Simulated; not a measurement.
# SmSn2Ge2, PBE: a self-consistent calculation at fixed positions

Program: an electronic-structure code (development build), plane waves with its own PAW datasets. The cell is a crystal's, with a point defect. It was generated, and needn't be a real material.

## Input

Lengths are in Å, energies in eV and positions fractional. Keys for the starting density, mixing and convergence are left out.

```yaml
crystal:
  lattice:
    - [3.927262, 0.004766, -0.089283]
    - [-1.959503, 3.391167, 0.04884]
    - [-2.167158, 1.139922, 9.230599]
  atoms:
    - { symbol: Sm, position: [0.033053, 0.996599, 0.007416] }
    - { symbol: Sn, position: [0.205683, 0.801066, 0.622824] }
    - { symbol: Sn, position: [0.790111, 0.211097, 0.367339] }
    - { symbol: Ge, position: [0.3972, 0.581323, 0.223764] }
    - { symbol: Ge, position: [0.593563, 0.402565, 0.776534] }
kpoints:
  mp_grid: { grid: [5, 5, 2], shift: [0.5, 0.0, 0.0] }
magnetization:
  spin_polarized: false
scf:
  occupations: { method: fermi_dirac }
  lower_state_search: "off"
hamiltonian:
  pseudopotentials: { kind: paw }
  xc: pbe
basis:
  ecutwfc: 420
```

## Result

- Free energy: -28879.3772 eV per cell, -5775.8754 eV per atom (its zero depends on the PAW datasets)
- Energy extrapolated to zero smearing: -28878.9844 eV per cell
- Valence electrons: 72
- k-points at the start of the run: 26
- Spin: not polarised

Electrons near each atom are the smooth valence density's integral over a sphere (radii in Å: Sm 1.40, Sn 1.40, Ge 1.40). The spheres may overlap, only waves up to 11 Å⁻¹ are summed, and the values aren't ionic charges.

| Atom | Electrons |
|---|---|
| Sm 1 | 13.71 |
| Sn 2 | 12.30 |
| Sn 3 | 12.36 |
| Ge 4 | 13.14 |
| Ge 5 | 13.02 |

Long-wave Fourier components of the smooth valence density, as its integral over the cell times exp(-iG·r), in electrons:

| h k l | d, Å | Re | Im |
|---|---|---|---|
| 0 0 1 | 9.178 | 1.00 | -1.25 |
| 0 0 2 | 4.589 | -11.1 | -1.12 |
| 1 -1 -1 | 3.385 | -4.24 | -1.31 |
| 0 1 0 | 3.367 | -2.94 | -0.87 |
| 1 0 0 | 3.360 | -2.79 | -2.42 |
| 1 0 -1 | 3.331 | 2.82 | -1.01 |
| 0 1 1 | 3.297 | 1.71 | 0.28 |
| 1 -1 0 | 3.265 | 1.94 | -3.04 |
| 1 -1 -2 | 3.094 | 4.89 | -1.05 |
| 0 0 3 | 3.059 | 11.6 | -0.08 |
| 0 1 -1 | 3.041 | 3.88 | -0.64 |
| 1 0 1 | 3.004 | 2.99 | -2.21 |
| 1 0 -2 | 2.944 | 42.1 | -1.14 |
| 0 1 2 | 2.892 | 41.7 | 0.65 |

This state isn't known to be the ground state.
